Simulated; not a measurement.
# Pt3Au, PBE: a self-consistent calculation at fixed positions

Program: an electronic-structure code (development build), plane waves with its own PAW datasets. The cell is a known structure type with other elements put in, at an estimated volume. It was generated, and needn't be a real material.

## Input

Lengths are in Å, energies in eV and positions fractional. Keys for the starting density, mixing and convergence are left out.

```yaml
crystal:
  lattice:
    - [0.0, 3.337682, 3.337682]
    - [3.337682, 0.0, 3.337682]
    - [3.337682, 3.337682, 0.0]
  atoms:
    - { symbol: Pt, position: [0.25, 0.25, 0.25] }
    - { symbol: Pt, position: [0.75, 0.75, 0.75] }
    - { symbol: Pt, position: [0.5, 0.5, 0.5] }
    - { symbol: Au, position: [0.0, 0.0, 0.0] }
kpoints:
  mp_grid: { grid: [5, 5, 5], shift: [0.0, 0.0, 0.0] }
magnetization:
  spin_polarized: false
scf:
  occupations: { method: gaussian, width: 0.0315 }
  lower_state_search: "off"
hamiltonian:
  pseudopotentials: { kind: paw }
  xc: pbe
basis:
  ecutwfc: 420
```

## Result

- Free energy: -50717.2379 eV per cell, -12679.3095 eV per atom (its zero depends on the PAW datasets)
- Energy extrapolated to zero smearing: -50717.2359 eV per cell
- Valence electrons: 73
- k-points at the start of the run: 10
- Spin: not polarised

Electrons near each atom are the smooth valence density's integral over a sphere (radii in Å: Pt 1.40, Au 1.40). The spheres may overlap, only waves up to 11 Å⁻¹ are summed, and the values aren't ionic charges.

| Atom | Electrons |
|---|---|
| Pt 1 | 16.69 |
| Pt 2 | 16.69 |
| Pt 3 | 16.69 |
| Au 4 | 17.73 |

Long-wave Fourier components of the smooth valence density, as its integral over the cell times exp(-iG·r), in electrons:

| h k l | d, Å | Re | Im |
|---|---|---|---|
| 0 0 1 | 3.854 | 0.91 | 0.00 |
| 0 1 0 | 3.854 | 0.91 | 0.00 |
| 1 0 0 | 3.854 | 0.91 | 0.00 |
| 1 1 1 | 3.854 | 0.91 | 0.00 |
| 0 1 1 | 3.338 | 0.89 | 0.00 |
| 1 0 1 | 3.338 | 0.89 | 0.00 |
| 1 1 0 | 3.338 | 0.89 | 0.00 |
| 0 1 -1 | 2.360 | 33.7 | 0.00 |
| 1 0 -1 | 2.360 | 33.7 | 0.00 |
| 1 1 2 | 2.360 | 33.7 | 0.00 |
| 1 2 1 | 2.360 | 33.7 | 0.00 |
| 1 -1 0 | 2.360 | 33.7 | 0.00 |
| 2 1 1 | 2.360 | 33.7 | 0.00 |
| 0 1 2 | 2.013 | 0.70 | 0.00 |

This state isn't known to be the ground state.
